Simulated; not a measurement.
# CsFe2As2, LDA with spin-orbit coupling: a self-consistent calculation at fixed positions

Program: an electronic-structure code (development build), plane waves with its own PAW datasets. The cell is a known structure type with other elements put in, then strained and with its atoms displaced. It was generated, and needn't be a real material.

## Input

Lengths are in Å, energies in eV and positions fractional. Keys for the starting density, mixing and convergence are left out.

```yaml
crystal:
  lattice:
    - [0.000737, 3.940356, 0.003658]
    - [3.94321, 0.000737, -0.000107]
    - [1.972169, 1.963885, -7.215261]
  atoms:
    - { symbol: Cs, position: [0.995588, 0.96713, 0.999622] }
    - { symbol: Fe, position: [0.726479, 0.229454, 0.51073], spin: 4, spin_axis: [0.25502, 0.25395, -0.93299] }
    - { symbol: Fe, position: [0.255793, 0.765833, 0.501401], spin: -4, spin_axis: [0.25502, 0.25395, -0.93299] }
    - { symbol: As, position: [0.357712, 0.37411, 0.274536] }
    - { symbol: As, position: [0.656138, 0.622446, 0.748218] }
kpoints:
  mp_grid: { grid: [5, 5, 3], shift: [0.5, 0.0, 0.5] }
magnetization:
  noncollinear: true
  spin_orbit: true
scf:
  occupations: { method: fermi_dirac }
hamiltonian:
  pseudopotentials: { kind: paw_fr }
  xc: lda
basis:
  ecutwfc: 420
```

## Result

- Free energy: -23896.5201 eV per cell, -4779.3040 eV per atom (its zero depends on the PAW datasets)
- Energy extrapolated to zero smearing: -23896.4355 eV per cell
- Valence electrons: 71
- k-points at the start of the run: 75
- Spin: spinor wavefunctions
- Total spin moment of the cell: about (0.0, 0.0, 0.0) μB

Electrons near each atom are the smooth valence density's integral over a sphere (radii in Å: Cs 1.40, Fe 1.40, As 1.40). The spheres may overlap, only waves up to 11 Å⁻¹ are summed, and the values aren't ionic charges. The spin moments are the program's own, under a smooth weight round each atom that overlaps its neighbours', so an atom can show some of a neighbour's spin and they needn't add up to the total.

| Atom | Electrons | Spin moment (x, y, z), μB |
|---|---|---|
| Cs 1 | 6.73 | 0.00, 0.00, 0.00 |
| Fe 2 | 15.37 | -0.25, 2.38, 0.37 |
| Fe 3 | 15.38 | 0.25, -2.37, -0.36 |
| As 4 | 14.06 | 0.00, 0.00, 0.00 |
| As 5 | 14.03 | 0.00, 0.00, 0.00 |

Long-wave Fourier components of the smooth valence density, as its integral over the cell times exp(-iG·r), in electrons:

| h k l | d, Å | Re | Im |
|---|---|---|---|
| 0 0 1 | 7.217 | -24.9 | 1.32 |
| 0 1 1 | 3.804 | -12.6 | 1.86 |
| 0 1 0 | 3.804 | -9.14 | 0.77 |
| 1 0 0 | 3.803 | -11.6 | 0.58 |
| 1 0 1 | 3.800 | -11.2 | 2.15 |
| 0 0 2 | 3.608 | 6.97 | 1.27 |
| 1 0 -1 | 3.051 | 23.1 | 0.82 |
| 0 1 2 | 3.050 | 20.7 | -1.63 |
| 0 1 -1 | 3.050 | 15.1 | 1.71 |
| 1 0 2 | 3.046 | 16.5 | -2.59 |
| 1 1 1 | 2.788 | 0.08 | -2.11 |
| 1 -1 0 | 2.787 | -0.35 | -2.37 |
| 1 1 0 | 2.602 | 19.7 | 2.02 |
| 1 -1 -1 | 2.601 | 18.5 | 1.20 |

This state isn't known to be the ground state.
